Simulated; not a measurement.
# Cl7Na4Sc2, PBE: a self-consistent calculation at fixed positions

Program: an electronic-structure code (development build), plane waves with its own PAW datasets. The cell is a crystal's, with a point defect. It was generated, and needn't be a real material.

## Input

Lengths are in Å, energies in eV and positions fractional. Keys for the starting density, mixing and convergence are left out.

```yaml
crystal:
  lattice:
    - [6.976177, 0.069844, -0.018708]
    - [0.120623, 11.801012, 0.051512]
    - [-0.010391, 0.016568, 3.983482]
  atoms:
    - { symbol: Cl, position: [0.238638, 0.55869, 0.984368] }
    - { symbol: Cl, position: [0.761795, 0.437417, 0.033489] }
    - { symbol: Cl, position: [0.775691, 0.934232, 0.068931] }
    - { symbol: Cl, position: [0.248724, 0.053084, 0.981821] }
    - { symbol: Cl, position: [0.146577, 0.305912, 0.497091] }
    - { symbol: Cl, position: [0.86905, 0.706833, 0.496744] }
    - { symbol: Cl, position: [0.374762, 0.798235, 0.459139] }
    - { symbol: Na, position: [0.421346, 0.327853, 0.995837] }
    - { symbol: Na, position: [0.559783, 0.660716, 0.960371] }
    - { symbol: Na, position: [0.923793, 0.172834, 0.005518] }
    - { symbol: Na, position: [0.084216, 0.814953, 0.04411] }
    - { symbol: Sc, position: [0.008555, 0.501699, 0.474956] }
    - { symbol: Sc, position: [0.488837, 0.987774, 0.464197] }
kpoints:
  mp_grid: { grid: [3, 2, 5], shift: [0.5, 0.0, 0.0] }
magnetization:
  spin_polarized: false
scf:
  occupations: { method: fermi_dirac }
  lower_state_search: "off"
hamiltonian:
  pseudopotentials: { kind: paw }
  xc: pbe
basis:
  ecutwfc: 420
```

## Result

- Free energy: -17793.9150 eV per cell, -1368.7627 eV per atom (its zero depends on the PAW datasets)
- Energy extrapolated to zero smearing: -17793.7584 eV per cell
- Valence electrons: 107
- k-points at the start of the run: 16
- Spin: not polarised

Electrons near each atom are the smooth valence density's integral over a sphere (radii in Å: Cl 1.28, Na 1.40, Sc 1.40). The spheres may overlap, only waves up to 11 Å⁻¹ are summed, and the values aren't ionic charges.

| Atom | Electrons |
|---|---|
| Cl 1 | 6.27 |
| Cl 2 | 6.24 |
| Cl 3 | 6.23 |
| Cl 4 | 6.24 |
| Cl 5 | 6.27 |
| Cl 6 | 6.25 |
| Cl 7 | 6.30 |
| Na 8 | 8.22 |
| Na 9 | 8.24 |
| Na 10 | 8.20 |
| Na 11 | 8.31 |
| Sc 12 | 9.52 |
| Sc 13 | 9.46 |

Long-wave Fourier components of the smooth valence density, as its integral over the cell times exp(-iG·r), in electrons:

| h k l | d, Å | Re | Im |
|---|---|---|---|
| 0 1 0 | 11.799 | -3.26 | 7.76 |
| 1 0 0 | 6.975 | 5.08 | -7.15 |
| 1 1 0 | 6.058 | -11.8 | -4.38 |
| 1 -1 0 | 5.952 | -5.09 | 2.92 |
| 0 2 0 | 5.899 | 2.80 | 4.84 |
| 1 2 0 | 4.550 | 1.21 | -0.09 |
| 1 -2 0 | 4.460 | -6.41 | 5.12 |
| 0 0 1 | 3.983 | 18.0 | -6.67 |
| 0 3 0 | 3.933 | 4.12 | -1.53 |
| 0 1 1 | 3.784 | 2.38 | -8.86 |
| 0 1 -1 | 3.764 | -1.56 | -1.77 |
| 2 0 0 | 3.487 | 12.2 | 6.59 |
| 1 0 -1 | 3.467 | -3.09 | 5.37 |
| 1 3 0 | 3.456 | -30.8 | -2.18 |

This state isn't known to be the ground state.
